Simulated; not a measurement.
# Zn2AgAu, HSE06: a self-consistent calculation at fixed positions

Program: an electronic-structure code (development build), plane waves with its own PAW datasets. The cell matches entry 2310025 of the Crystallography Open Database, at 0.990 times its volume per atom.

## Input

Lengths are in Å, energies in eV and positions fractional. Keys for the starting density, mixing and convergence are left out.

```yaml
crystal:
  lattice:
    - [0.0, 3.136979, 3.136979]
    - [3.136979, 0.0, 3.136979]
    - [3.136979, 3.136979, 0.0]
  atoms:
    - { symbol: Zn, position: [0.25, 0.25, 0.25] }
    - { symbol: Zn, position: [0.75, 0.75, 0.75] }
    - { symbol: Ag, position: [0.0, 0.0, 0.0] }
    - { symbol: Au, position: [0.5, 0.5, 0.5] }
kpoints:
  mp_grid: { grid: [3, 3, 3], shift: [0, 0, 0] }
magnetization:
  spin_polarized: false
scf:
  occupations: { method: fermi_dirac }
hamiltonian:
  pseudopotentials: { kind: paw }
  xc: hse06
basis:
  ecutwfc: 420
```

## Result

The hybrid ran on the mesh above. Its free energy and density were then corrected to a 5×5×5 mesh, by adding the change that a PBE run showed between the two meshes.

- Free energy: -27384.7541 eV per cell, -6846.1885 eV per atom (its zero depends on the PAW datasets)
- Valence electrons: 62
- k-points at the start of the run: 4
- Spin: not polarised

Electrons near each atom are the smooth valence density's integral over a sphere (radii in Å: Zn 1.40, Ag 1.40, Au 1.40). The spheres may overlap, only waves up to 11 Å⁻¹ are summed, and the values aren't ionic charges.

| Atom | Electrons |
|---|---|
| Zn 1 | 11.42 |
| Zn 2 | 11.42 |
| Ag 3 | 18.22 |
| Au 4 | 17.99 |

Long-wave Fourier components of the smooth valence density, as its integral over the cell times exp(-iG·r), in electrons:

| h k l | d, Å | Re | Im |
|---|---|---|---|
| 0 0 1 | 3.622 | 0.69 | 0.00 |
| 0 1 0 | 3.622 | 0.69 | 0.00 |
| 1 0 0 | 3.622 | 0.69 | 0.00 |
| 1 1 1 | 3.622 | 0.69 | 0.00 |
| 0 1 1 | 3.137 | 7.95 | 0.00 |
| 1 0 1 | 3.137 | 7.95 | 0.00 |
| 1 1 0 | 3.137 | 7.95 | 0.00 |
| 0 1 -1 | 2.218 | 31.7 | 0.00 |
| 1 0 -1 | 2.218 | 31.7 | 0.00 |
| 1 1 2 | 2.218 | 31.7 | 0.00 |
| 1 2 1 | 2.218 | 31.7 | 0.00 |
| 1 -1 0 | 2.218 | 31.7 | 0.00 |
| 2 1 1 | 2.218 | 31.7 | 0.00 |
| 0 1 2 | 1.892 | 1.37 | 0.00 |

This state isn't known to be the ground state.
